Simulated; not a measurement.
# Ho2Cl8, PBE: a self-consistent calculation at fixed positions

Program: an electronic-structure code (development build), plane waves with its own PAW datasets. The cell is a known structure type with other elements put in, then strained and with its atoms displaced. It was generated, and needn't be a real material.

## Input

Lengths are in Å, energies in eV and positions fractional. Keys for the starting density, mixing and convergence are left out.

```yaml
crystal:
  lattice:
    - [-4.261956, 4.246422, 3.84103]
    - [4.282966, -4.056599, 3.654265]
    - [4.204762, 3.999406, -3.631021]
  atoms:
    - { symbol: Ho, position: [0.085516, 0.84536, 0.235248] }
    - { symbol: Ho, position: [0.827923, 0.082971, 0.735218] }
    - { symbol: Cl, position: [0.323659, 0.797257, 0.571648] }
    - { symbol: Cl, position: [0.746607, 0.72917, 0.390775] }
    - { symbol: Cl, position: [0.74275, 0.797751, 0.974589] }
    - { symbol: Cl, position: [0.809474, 0.351777, 0.04829] }
    - { symbol: Cl, position: [0.688102, 0.197448, 0.434206] }
    - { symbol: Cl, position: [0.198305, 0.660523, 0.958196] }
    - { symbol: Cl, position: [0.215203, 0.165596, 0.009839] }
    - { symbol: Cl, position: [0.233068, 0.290156, 0.543519] }
kpoints:
  mp_grid: { grid: [3, 3, 3], shift: [0.0, 0.0, 0.0] }
magnetization:
  spin_polarized: false
scf:
  occupations: { method: fermi_dirac }
  lower_state_search: "off"
hamiltonian:
  pseudopotentials: { kind: paw }
  xc: pbe
basis:
  ecutwfc: 420
```

## Result

- Free energy: -31283.6744 eV per cell, -3128.3674 eV per atom (its zero depends on the PAW datasets)
- Energy extrapolated to zero smearing: -31282.9057 eV per cell
- Valence electrons: 98
- k-points at the start of the run: 14
- Spin: not polarised

Electrons near each atom are the smooth valence density's integral over a sphere (radii in Å: Ho 1.40, Cl 1.28). The spheres may overlap, only waves up to 11 Å⁻¹ are summed, and the values aren't ionic charges.

| Atom | Electrons |
|---|---|
| Ho 1 | 18.93 |
| Ho 2 | 18.89 |
| Cl 3 | 6.15 |
| Cl 4 | 6.15 |
| Cl 5 | 6.24 |
| Cl 6 | 6.17 |
| Cl 7 | 6.14 |
| Cl 8 | 6.12 |
| Cl 9 | 6.16 |
| Cl 10 | 6.06 |

Long-wave Fourier components of the smooth valence density, as its integral over the cell times exp(-iG·r), in electrons:

| h k l | d, Å | Re | Im |
|---|---|---|---|
| 1 -1 0 | 5.952 | -0.01 | 2.08 |
| 0 0 1 | 5.870 | 2.02 | -1.61 |
| 1 0 0 | 5.686 | 24.5 | 6.84 |
| 0 1 0 | 5.632 | 25.0 | 6.79 |
| 1 0 -1 | 5.598 | 22.6 | 5.57 |
| 0 1 -1 | 5.406 | -23.4 | -1.81 |
| 1 -1 -1 | 4.244 | 35.2 | -1.82 |
| 1 -1 1 | 4.119 | -32.9 | -7.50 |
| 1 1 -1 | 3.744 | 1.37 | -2.70 |
| 2 -1 -1 | 3.409 | 13.9 | 4.69 |
| 2 -1 0 | 3.395 | -16.0 | -6.76 |
| 0 1 1 | 3.393 | 14.4 | 7.71 |
| 1 0 1 | 3.371 | -5.59 | -7.22 |
| 1 -2 0 | 3.360 | -12.5 | 2.77 |

This state isn't known to be the ground state.
